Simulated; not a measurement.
# Co2Sb2S2, r2SCAN: a self-consistent calculation at fixed positions

Program: an electronic-structure code (development build), plane waves with its own PAW datasets. The cell is strained, with displaced atoms. It was generated, and needn't be a real material.

## Input

Lengths are in Å, energies in eV and positions fractional. Keys for the starting density, mixing and convergence are left out.

```yaml
crystal:
  lattice:
    - [4.959667, 0.047506, -0.027515]
    - [0.05705, 6.10351, 0.018695]
    - [-0.020372, 0.011526, 3.715512]
  atoms:
    - { symbol: Co, position: [0.305991, 0.950656, 0.98542] }
    - { symbol: Co, position: [0.703865, 0.548446, 0.516305] }
    - { symbol: Sb, position: [0.037368, 0.4244, 0.983242] }
    - { symbol: Sb, position: [0.915517, 0.894175, 0.563226] }
    - { symbol: S, position: [0.450284, 0.579354, 0.983285] }
    - { symbol: S, position: [0.583407, 0.10473, 0.491422] }
kpoints:
  mp_grid: { grid: [4, 3, 5], shift: [0.5, 0.5, 0.0] }
magnetization:
  spin_polarized: false
scf:
  occupations: { method: fermi_dirac }
  lower_state_search: "off"
hamiltonian:
  pseudopotentials: { kind: paw }
  xc: r2scan
basis:
  ecutwfc: 500
```

## Result

- Free energy: -25071.5283 eV per cell, -4178.5880 eV per atom (its zero depends on the PAW datasets)
- Energy extrapolated to zero smearing: -25071.4912 eV per cell
- Valence electrons: 76
- k-points at the start of the run: 30
- Spin: not polarised

Electrons near each atom are the smooth valence density's integral over a sphere (radii in Å: Co 1.39, Sb 1.40, S 1.32). The spheres may overlap, only waves up to 11 Å⁻¹ are summed, and the values aren't ionic charges.

| Atom | Electrons |
|---|---|
| Co 1 | 16.49 |
| Co 2 | 17.08 |
| Sb 3 | 13.25 |
| Sb 4 | 13.50 |
| S 5 | 5.67 |
| S 6 | 5.63 |

Long-wave Fourier components of the smooth valence density, as the integral over the cell of the density times exp(-iG·r), in electrons:

| h k l | d, Å | Re | Im |
|---|---|---|---|
| 0 1 0 | 6.103 | -1.75 | 10.9 |
| 1 0 0 | 4.959 | 4.50 | 4.44 |
| 1 1 0 | 3.885 | -5.02 | -18.2 |
| 1 -1 0 | 3.813 | 0.58 | -15.2 |
| 0 0 1 | 3.715 | 0.64 | 7.96 |
| 0 1 1 | 3.182 | 2.20 | -4.98 |
| 0 1 -1 | 3.165 | 7.77 | -7.81 |
| 0 2 0 | 3.051 | 30.2 | 11.2 |
| 1 0 -1 | 2.989 | 2.09 | -35.0 |
| 1 0 1 | 2.958 | -0.93 | -29.0 |
| 1 1 -1 | 2.691 | -7.60 | -11.7 |
| 1 1 1 | 2.679 | -7.94 | -10.5 |
| 1 -1 -1 | 2.678 | -25.3 | 5.70 |
| 1 -1 1 | 2.645 | -21.8 | 11.0 |

This state isn't known to be the ground state. Spin polarisation was switched off, and a magnetic state may lie much lower.
